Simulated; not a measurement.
# Na6Sb2, a composed functional: a self-consistent calculation at fixed positions

Program: an electronic-structure code (development build), plane waves with its own PAW datasets. The cell is a known structure type with other elements put in, then strained and with its atoms displaced. It was generated, and needn't be a real material.

## Input

Lengths are in Å, energies in eV and positions fractional. Keys for the starting density, mixing and convergence are left out.

```yaml
crystal:
  lattice:
    - [4.803647, 4.128986, -0.011269]
    - [4.806126, -4.1319, -0.000246]
    - [0.007155, 0.008052, -5.976221]
  atoms:
    - { symbol: Na, position: [0.67642, 0.975271, 0.753588] }
    - { symbol: Na, position: [0.324611, 0.024991, 0.246925] }
    - { symbol: Na, position: [0.974223, 0.670714, 0.265029] }
    - { symbol: Na, position: [0.015568, 0.328288, 0.750428] }
    - { symbol: Na, position: [0.493993, 0.493058, 0.988802] }
    - { symbol: Na, position: [0.505481, 0.50666, 0.505321] }
    - { symbol: Sb, position: [0.209463, 0.788976, 0.760168] }
    - { symbol: Sb, position: [0.783977, 0.201233, 0.259157] }
kpoints:
  mp_grid: { grid: [2, 2, 2], shift: [0, 0, 0] }
magnetization:
  spin_polarized: false
scf:
  occupations: { method: fermi_dirac }
hamiltonian:
  pseudopotentials: { kind: paw }
  xc: { exchange: pbe, correlation: pbe, exx: { coeff: 0.2 } }
basis:
  ecutwfc: 420
```

## Result

The hybrid ran on the mesh above. Its free energy and density were then corrected to a 3×3×3 mesh, by adding the change that a PBE run showed between the two meshes.

- Free energy: -21897.0652 eV per cell, -2737.1331 eV per atom (its zero depends on the PAW datasets)
- Valence electrons: 84
- k-points at the start of the run: 8
- Spin: not polarised

Electrons near each atom are the smooth valence density's integral over a sphere (radii in Å: Na 1.40, Sb 1.40). The spheres may overlap, only waves up to 11 Å⁻¹ are summed, and the values aren't ionic charges.

| Atom | Electrons |
|---|---|
| Na 1 | 8.20 |
| Na 2 | 8.20 |
| Na 3 | 8.19 |
| Na 4 | 8.20 |
| Na 5 | 8.42 |
| Na 6 | 8.42 |
| Sb 7 | 13.14 |
| Sb 8 | 13.13 |

Long-wave Fourier components of the smooth valence density, as its integral over the cell times exp(-iG·r), in electrons:

| h k l | d, Å | Re | Im |
|---|---|---|---|
| 0 1 0 | 6.266 | -0.67 | 0.17 |
| 1 0 0 | 6.263 | -1.27 | 0.62 |
| 0 0 1 | 5.976 | -0.34 | 0.86 |
| 1 1 0 | 4.805 | 21.7 | 1.02 |
| 1 0 1 | 4.331 | 10.2 | -2.17 |
| 0 1 -1 | 4.326 | 12.0 | 1.52 |
| 0 1 1 | 4.324 | -10.7 | -1.34 |
| 1 0 -1 | 4.316 | -11.7 | -1.82 |
| 1 -1 0 | 4.130 | -14.7 | 0.07 |
| 1 1 1 | 3.749 | 1.07 | 1.77 |
| 1 1 -1 | 3.740 | -0.51 | -0.69 |
| 1 -1 1 | 3.402 | -16.9 | 0.26 |
| 1 -1 -1 | 3.394 | 16.9 | -0.27 |
| 0 2 0 | 3.133 | 3.44 | -1.00 |

This state isn't known to be the ground state.
